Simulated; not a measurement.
# Sn2Ca6H4, PBE: a self-consistent calculation at fixed positions

Program: an electronic-structure code (development build), plane waves with its own PAW datasets. The cell is a slab in vacuum. It was generated, and needn't be a real material.

## Input

Lengths are in Å, energies in eV and positions fractional. Keys for the starting density, mixing and convergence are left out.

```yaml
crystal:
  lattice:
    - [7.217287, 0.0, 0.0]
    - [-1.833316, -7.166923, 0.0]
    - [0.0, 0.0, 16.124083]
  atoms:
    - { symbol: Sn, position: [0.310345, 0.69343, 0.037567] }
    - { symbol: Sn, position: [0.731245, 0.318897, 0.199078] }
    - { symbol: Ca, position: [0.900375, 0.114889, 0.038638] }
    - { symbol: Ca, position: [0.138162, 0.893399, 0.200406] }
    - { symbol: Ca, position: [0.821746, 0.603312, 0.045063] }
    - { symbol: Ca, position: [0.218237, 0.403172, 0.198542] }
    - { symbol: Ca, position: [0.622724, 0.819114, 0.200104] }
    - { symbol: Ca, position: [0.406327, 0.185386, 0.043925] }
    - { symbol: H, position: [0.16687, 0.157194, 0.109851] }
    - { symbol: H, position: [0.908646, 0.861432, 0.276743] }
    - { symbol: H, position: [0.861122, 0.846654, 0.115101] }
    - { symbol: H, position: [0.192349, 0.151022, 0.284297] }
kpoints:
  mp_grid: { grid: [3, 3, 1], shift: [0.0, 0.5, 0.0] }
magnetization:
  spin_polarized: false
scf:
  occupations: { method: fermi_dirac }
  lower_state_search: "off"
hamiltonian:
  pseudopotentials: { kind: paw }
  xc: pbe
basis:
  ecutwfc: 420
```

## Result

- Free energy: -23014.1028 eV per cell, -1917.8419 eV per atom (its zero depends on the PAW datasets)
- Energy extrapolated to zero smearing: -23014.0657 eV per cell
- Valence electrons: 92
- k-points at the start of the run: 5
- Spin: not polarised

Electrons near each atom are the smooth valence density's integral over a sphere (radii in Å: Sn 1.40, Ca 1.40, H 0.66). The spheres may overlap, only waves up to 11 Å⁻¹ are summed, and the values aren't ionic charges.

| Atom | Electrons |
|---|---|
| Sn 1 | 12.14 |
| Sn 2 | 12.15 |
| Ca 3 | 8.39 |
| Ca 4 | 8.46 |
| Ca 5 | 8.40 |
| Ca 6 | 8.38 |
| Ca 7 | 8.38 |
| Ca 8 | 8.42 |
| H 9 | 0.71 |
| H 10 | 0.64 |
| H 11 | 0.69 |
| H 12 | 0.61 |

Long-wave Fourier components of the smooth valence density, as its integral over the cell times exp(-iG·r), in electrons:

| h k l | d, Å | Re | Im |
|---|---|---|---|
| 0 0 1 | 16.124 | 55.8 | -55.0 |
| 0 0 2 | 8.062 | 1.00 | -44.5 |
| 0 1 0 | 7.167 | -0.90 | 0.13 |
| 1 0 0 | 6.992 | 0.99 | -0.70 |
| 0 1 1 | 6.549 | -4.09 | 2.61 |
| 0 1 -1 | 6.549 | 1.02 | 2.27 |
| 1 0 1 | 6.415 | 1.67 | -4.08 |
| 1 0 -1 | 6.415 | -3.06 | -1.16 |
| 1 -1 0 | 5.770 | -4.05 | -0.12 |
| 1 -1 1 | 5.433 | -5.14 | 1.67 |
| 1 -1 -1 | 5.433 | -3.46 | -0.51 |
| 0 0 3 | 5.375 | -3.75 | -4.65 |
| 0 1 2 | 5.356 | -1.39 | 7.00 |
| 0 1 -2 | 5.356 | -0.18 | 3.85 |

This state isn't known to be the ground state.
